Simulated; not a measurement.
# FeO3Sr, r2SCAN: a self-consistent calculation at fixed positions

Program: an electronic-structure code (development build), plane waves with its own PAW datasets. The cell is a known structure type with other elements put in, then strained and with its atoms displaced. It was generated, and needn't be a real material.

## Input

Lengths are in Å, energies in eV and positions fractional. Keys for the starting density, mixing and convergence are left out.

```yaml
crystal:
  lattice:
    - [3.89023, -0.121004, 0.085572]
    - [-0.121004, 3.996834, -0.010823]
    - [0.085572, -0.010823, 4.025674]
  atoms:
    - { symbol: Fe, position: [0.505039, 0.475785, 0.520412] }
    - { symbol: O, position: [0.485702, 0.474684, 0.041049] }
    - { symbol: O, position: [0.010921, 0.506767, 0.4998] }
    - { symbol: O, position: [0.478315, 0.967561, 0.502445] }
    - { symbol: Sr, position: [0.005106, 0.009997, 0.964457] }
kpoints:
  mp_grid: { grid: [5, 5, 5], shift: [0.5, 0.0, 0.0] }
magnetization:
  spin_polarized: false
scf:
  occupations: { method: methfessel_paxton, width: 0.0749 }
  lower_state_search: "off"
hamiltonian:
  pseudopotentials: { kind: paw }
  xc: r2scan
basis:
  ecutwfc: 500
```

## Result

- Free energy: -9747.5121 eV per cell, -1949.5024 eV per atom (its zero depends on the PAW datasets)
- Energy extrapolated to zero smearing: -9747.5110 eV per cell
- Valence electrons: 44
- k-points at the start of the run: 63
- Spin: not polarised

Electrons near each atom are the smooth valence density's integral over a sphere (radii in Å: Fe 1.40, O 0.95, Sr 1.40). The spheres may overlap, only waves up to 11 Å⁻¹ are summed, and the values aren't ionic charges.

| Atom | Electrons |
|---|---|
| Fe 1 | 16.17 |
| O 2 | 5.62 |
| O 3 | 5.62 |
| O 4 | 5.62 |
| Sr 5 | 8.01 |

Long-wave Fourier components of the smooth valence density, as the integral over the cell of the density times exp(-iG·r), in electrons:

| h k l | d, Å | Re | Im |
|---|---|---|---|
| 0 0 1 | 4.023 | -12.0 | 1.76 |
| 0 1 0 | 3.991 | -11.7 | -1.88 |
| 1 0 0 | 3.882 | -11.7 | -1.30 |
| 1 -1 0 | 2.872 | 10.8 | -1.78 |
| 1 0 1 | 2.856 | 10.7 | 0.64 |
| 0 1 -1 | 2.838 | 10.7 | -1.11 |
| 0 1 1 | 2.829 | 10.8 | 0.39 |
| 1 0 -1 | 2.735 | 10.5 | -0.54 |
| 1 1 0 | 2.701 | 10.4 | 0.97 |
| 1 -1 1 | 2.376 | 4.92 | 2.23 |
| 1 -1 -1 | 2.300 | 4.32 | 0.33 |
| 1 1 1 | 2.272 | 4.06 | 1.18 |
| 1 1 -1 | 2.215 | 3.49 | -0.67 |
| 0 0 2 | 2.011 | 18.8 | -2.73 |

This state isn't known to be the ground state. Spin polarisation was switched off, and a magnetic state may lie much lower.
